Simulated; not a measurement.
# GeSe4SrLu2, HSE06: a self-consistent calculation at fixed positions

Program: an electronic-structure code (development build), plane waves with its own PAW datasets. The cell is a known structure type with other elements put in, then strained and with its atoms displaced. It was generated, and needn't be a real material.

## Input

Lengths are in Å, energies in eV and positions fractional. Keys for the starting density, mixing and convergence are left out.

```yaml
crystal:
  lattice:
    - [-3.501678, 3.545518, 4.131227]
    - [3.539181, -3.539887, 4.158126]
    - [3.469468, 3.507676, -4.126474]
  atoms:
    - { symbol: Ge, position: [0.497435, 0.495947, 0.990506] }
    - { symbol: Se, position: [0.138356, 0.526038, 0.994478] }
    - { symbol: Se, position: [0.467732, 0.467137, 0.602895] }
    - { symbol: Se, position: [0.533213, 0.145949, 0.002522] }
    - { symbol: Se, position: [0.861477, 0.860722, 0.391466] }
    - { symbol: Sr, position: [0.006481, 0.001692, 0.008349] }
    - { symbol: Lu, position: [0.747923, 0.250834, 0.504024] }
    - { symbol: Lu, position: [0.251389, 0.748311, 0.500782] }
kpoints:
  mp_grid: { grid: [2, 2, 2], shift: [0, 0, 0] }
magnetization:
  spin_polarized: false
scf:
  occupations: { method: fermi_dirac }
hamiltonian:
  pseudopotentials: { kind: paw }
  xc: hse06
basis:
  ecutwfc: 420
```

## Result

The hybrid ran on the mesh above. Its free energy and density were then corrected to a 4×4×4 mesh, by adding the change that a PBE run showed between the two meshes.

- Free energy: -59196.4994 eV per cell, -7399.5624 eV per atom (its zero depends on the PAW datasets)
- Valence electrons: 138
- k-points at the start of the run: 8
- Spin: not polarised

Electrons near each atom are the smooth valence density's integral over a sphere (radii in Å: Ge 1.40, Se 1.40, Sr 1.40, Lu 1.40). The spheres may overlap, only waves up to 11 Å⁻¹ are summed, and the values aren't ionic charges.

| Atom | Electrons |
|---|---|
| Ge 1 | 13.18 |
| Se 2 | 15.29 |
| Se 3 | 15.31 |
| Se 4 | 15.28 |
| Se 5 | 15.25 |
| Sr 6 | 7.98 |
| Lu 7 | 23.02 |
| Lu 8 | 22.98 |

Long-wave Fourier components of the smooth valence density, as its integral over the cell times exp(-iG·r), in electrons:

| h k l | d, Å | Re | Im |
|---|---|---|---|
| 0 1 0 | 5.376 | -15.1 | -1.35 |
| 1 0 0 | 5.375 | -14.5 | -0.41 |
| 0 1 -1 | 5.368 | -14.4 | 0.37 |
| 1 0 -1 | 5.328 | -13.4 | 0.19 |
| 1 -1 0 | 4.994 | -17.0 | -0.45 |
| 0 0 1 | 4.949 | -17.8 | 0.83 |
| 1 1 -1 | 4.144 | -47.1 | -0.63 |
| 1 -1 1 | 3.526 | 15.7 | -0.96 |
| 1 -1 -1 | 3.504 | 16.4 | 0.53 |
| 0 2 -1 | 3.198 | 47.2 | -34.2 |
| 1 1 0 | 3.189 | 48.0 | 36.1 |
| 2 0 -1 | 3.181 | 47.2 | -35.0 |
| 1 1 -2 | 3.166 | 48.7 | 36.4 |
| 1 -2 1 | 2.957 | 0.73 | -22.7 |

This state isn't known to be the ground state.
